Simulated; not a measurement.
# Rb2Br6Mo, PBE: a self-consistent calculation at fixed positions

Program: an electronic-structure code (development build), plane waves with its own PAW datasets. The cell is a known structure type with other elements put in, then strained and with its atoms displaced. It was generated, and needn't be a real material.

## Input

Lengths are in Å, energies in eV and positions fractional. Keys for the starting density, mixing and convergence are left out.

```yaml
crystal:
  lattice:
    - [0.071672, 5.355737, 5.058682]
    - [5.250525, -0.016148, 5.146501]
    - [5.341112, 5.534143, -0.106734]
  atoms:
    - { symbol: Rb, position: [0.266879, 0.256779, 0.1961] }
    - { symbol: Rb, position: [0.741658, 0.764756, 0.778537] }
    - { symbol: Br, position: [0.742831, 0.22555, 0.255177] }
    - { symbol: Br, position: [0.268168, 0.764412, 0.231813] }
    - { symbol: Br, position: [0.218622, 0.768017, 0.746265] }
    - { symbol: Br, position: [0.766263, 0.250702, 0.755355] }
    - { symbol: Br, position: [0.23526, 0.227945, 0.755208] }
    - { symbol: Br, position: [0.746123, 0.76193, 0.235435] }
    - { symbol: Mo, position: [0.004034, 0.976497, 0.018416] }
kpoints:
  mp_grid: { grid: [3, 3, 3], shift: [0.5, 0.0, 0.5] }
magnetization:
  spin_polarized: false
scf:
  occupations: { method: fermi_dirac }
  lower_state_search: "off"
hamiltonian:
  pseudopotentials: { kind: paw }
  xc: pbe
basis:
  ecutwfc: 420
```

## Result

- Free energy: -28199.2539 eV per cell, -3133.2504 eV per atom (its zero depends on the PAW datasets)
- Energy extrapolated to zero smearing: -28199.0940 eV per cell
- Valence electrons: 74
- k-points at the start of the run: 14
- Spin: not polarised

Electrons near each atom are the smooth valence density's integral over a sphere (radii in Å: Rb 1.40, Br 1.40, Mo 1.40). The spheres may overlap, only waves up to 11 Å⁻¹ are summed, and the values aren't ionic charges.

| Atom | Electrons |
|---|---|
| Rb 1 | 7.44 |
| Rb 2 | 7.44 |
| Br 3 | 6.09 |
| Br 4 | 6.07 |
| Br 5 | 6.09 |
| Br 6 | 6.06 |
| Br 7 | 6.11 |
| Br 8 | 6.13 |
| Mo 9 | 12.44 |

Long-wave Fourier components of the smooth valence density, as its integral over the cell times exp(-iG·r), in electrons:

| h k l | d, Å | Re | Im |
|---|---|---|---|
| 0 0 1 | 6.244 | 16.7 | -0.91 |
| 0 1 0 | 6.108 | 15.2 | 1.66 |
| 1 1 1 | 6.080 | 10.3 | 0.27 |
| 1 0 0 | 5.976 | 11.7 | -0.10 |
| 1 0 1 | 5.448 | 8.48 | 0.61 |
| 0 1 1 | 5.258 | 8.94 | 0.60 |
| 1 1 0 | 5.153 | 8.28 | 1.52 |
| 1 1 2 | 3.842 | 10.6 | 0.32 |
| 0 1 -1 | 3.814 | 11.2 | 1.81 |
| 1 -1 0 | 3.728 | 11.6 | -1.27 |
| 1 0 -1 | 3.686 | 10.9 | -2.56 |
| 2 1 1 | 3.677 | 11.5 | 1.73 |
| 1 2 1 | 3.675 | 11.5 | -3.05 |
| 1 0 2 | 3.321 | 2.91 | -2.67 |

This state isn't known to be the ground state.
